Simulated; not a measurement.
# B3Sm3Fe3, PBE +U: a self-consistent calculation at fixed positions

Program: an electronic-structure code (development build), plane waves with its own PAW datasets. The cell is a known structure type with other elements put in, at an estimated volume. It was generated, and needn't be a real material.

## Input

Lengths are in Å, energies in eV and positions fractional. Keys for the starting density, mixing and convergence are left out.

```yaml
crystal:
  lattice:
    - [3.37052985, 5.83792537, 0.0]
    - [-3.37052985, 5.83792537, 0.0]
    - [0.0, 0.0, 3.61092129]
  atoms:
    - { symbol: B, position: [0.0, 0.0, 0.5] }
    - { symbol: Sm, position: [0.6, 0.4, 0.0] }
    - { symbol: Sm, position: [0.4, 0.0, 0.0] }
    - { symbol: Sm, position: [0.0, 0.6, 0.0] }
    - { symbol: Fe, position: [0.256, 0.744, 0.5] }
    - { symbol: Fe, position: [0.744, 0.0, 0.5] }
    - { symbol: Fe, position: [0.0, 0.256, 0.5] }
    - { symbol: B, position: [0.3333, 0.3334, 0.5] }
    - { symbol: B, position: [0.6667, 0.6666, 0.5] }
kpoints:
  mp_grid: { grid: [3, 3, 5], shift: [0.0, 0.0, 0.0] }
magnetization:
  spin_polarized: true
scf:
  occupations: { method: fermi_dirac }
hamiltonian:
  pseudopotentials: { kind: paw }
  xc: pbe
  hubbard:
    projectors: all-electron-ortho-atomic
    sites:
      - { species: Fe, l: d, u: 4.57, j: 0.89 }
      - { species: Sm, l: f, u: 3.33, j: 0.42 }
basis:
  ecutwfc: 420
```

## Result

- Free energy: -38630.3666 eV per cell, -4292.2630 eV per atom (its zero depends on the PAW datasets)
- Energy extrapolated to zero smearing: -38630.2310 eV per cell
- Valence electrons: 105
- k-points at the start of the run: 23 (the crystal's symmetry wasn't imposed)
- Spin: collinear
- Total spin moment of the cell: about -9.9 μB

Electrons near each atom are the smooth valence density's integral over a sphere (radii in Å: B 1.15, Sm 1.40, Fe 1.40). The spheres may overlap, only waves up to 11 Å⁻¹ are summed, and the values aren't ionic charges. The spin moments are the program's own, from other spheres that don't overlap.

| Atom | Electrons | Spin moment, μB |
|---|---|---|
| B 1 | 4.01 | -0.18 |
| Sm 2 | 13.84 | -5.27 |
| Sm 3 | 13.84 | -5.27 |
| Sm 4 | 13.84 | -5.27 |
| Fe 5 | 15.95 | 2.03 |
| Fe 6 | 15.96 | 2.03 |
| Fe 7 | 15.95 | 2.04 |
| B 8 | 2.57 | -0.20 |
| B 9 | 2.57 | -0.19 |

Long-wave Fourier components of the smooth valence density, as its integral over the cell times exp(-iG·r), in electrons:

| h k l | d, Å | Re | Im |
|---|---|---|---|
| 0 1 0 | 5.838 | 5.22 | 0.00 |
| 1 0 0 | 5.838 | 5.23 | 0.00 |
| 1 1 0 | 5.838 | 5.23 | 0.00 |
| 0 0 1 | 3.611 | -12.7 | 0.00 |
| 1 -1 0 | 3.370 | -20.5 | 4.60 |
| 1 2 0 | 3.370 | -20.5 | 4.59 |
| 2 1 0 | 3.370 | -20.5 | -4.60 |
| 0 1 1 | 3.071 | -16.3 | 0.00 |
| 0 1 -1 | 3.071 | -16.3 | 0.00 |
| 1 0 1 | 3.071 | -16.3 | 0.01 |
| 1 0 -1 | 3.071 | -16.3 | -0.01 |
| 1 1 1 | 3.071 | -16.3 | 0.00 |
| 1 1 -1 | 3.071 | -16.3 | 0.01 |
| 0 2 0 | 2.919 | 2.51 | 0.00 |

This state isn't known to be the ground state. An open f shell has many self-consistent states, and a run often ends in a higher one.
